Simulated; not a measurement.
# Hf2Ga2Te2, a composed functional: a self-consistent calculation at fixed positions

Program: an electronic-structure code (development build), plane waves with its own PAW datasets. The cell is a known structure type with other elements put in, at an estimated volume. It was generated, and needn't be a real material.

## Input

Lengths are in Å, energies in eV and positions fractional. Keys for the starting density, mixing and convergence are left out.

```yaml
crystal:
  lattice:
    - [3.684801, 0.0, 0.0]
    - [0.0, 3.684801, 0.0]
    - [0.0, 0.0, 9.769241]
  atoms:
    - { symbol: Hf, position: [0.0, 0.5, 0.217] }
    - { symbol: Hf, position: [0.5, 0.0, 0.783] }
    - { symbol: Ga, position: [0.0, 0.0, 0.0] }
    - { symbol: Ga, position: [0.5, 0.5, 0.0] }
    - { symbol: Te, position: [0.0, 0.5, 0.645] }
    - { symbol: Te, position: [0.5, 0.0, 0.355] }
kpoints:
  mp_grid: { grid: [3, 3, 1], shift: [0, 0, 0] }
magnetization:
  spin_polarized: false
scf:
  occupations: { method: gaussian, width: 0.0717 }
hamiltonian:
  pseudopotentials: { kind: paw }
  xc:
    exchange: pbe
    correlation: pbe
    exx: { coeff: 0.361, omega: 0.319 }
basis:
  ecutwfc: 420
```

## Result

The hybrid ran on the mesh above. Its free energy and density were then corrected to a 5×5×2 mesh, by adding the change that a PBE run showed between the two meshes.

- Free energy: -52987.0240 eV per cell, -8831.1707 eV per atom (its zero depends on the PAW datasets)
- Valence electrons: 110
- k-points at the start of the run: 3
- Spin: not polarised

Electrons near each atom are the smooth valence density's integral over a sphere (radii in Å: Hf 1.40, Ga 1.40, Te 1.40). The spheres may overlap, only waves up to 11 Å⁻¹ are summed, and the values aren't ionic charges.

| Atom | Electrons |
|---|---|
| Hf 1 | 23.86 |
| Hf 2 | 23.86 |
| Ga 3 | 12.39 |
| Ga 4 | 12.39 |
| Te 5 | 14.28 |
| Te 6 | 14.28 |

Long-wave Fourier components of the smooth valence density, as its integral over the cell times exp(-iG·r), in electrons:

| h k l | d, Å | Re | Im |
|---|---|---|---|
| 0 0 1 | 9.769 | 16.7 | 0.00 |
| 0 0 2 | 4.885 | -24.0 | 0.00 |
| 0 1 1 | 3.448 | 0.00 | 20.1 |
| 0 1 -1 | 3.448 | 0.00 | -20.1 |
| 1 0 1 | 3.448 | 0.00 | -20.1 |
| 1 0 -1 | 3.448 | 0.00 | 20.1 |
| 0 0 3 | 3.256 | 15.9 | 0.00 |
| 0 1 2 | 2.942 | 0.00 | 31.8 |
| 0 1 -2 | 2.942 | 0.00 | -31.8 |
| 1 0 2 | 2.942 | 0.00 | -31.8 |
| 1 0 -2 | 2.942 | 0.00 | 31.8 |
| 1 1 0 | 2.606 | -30.7 | 0.00 |
| 1 -1 0 | 2.606 | -30.7 | 0.00 |
| 1 1 1 | 2.518 | 19.8 | 0.00 |

This state isn't known to be the ground state.
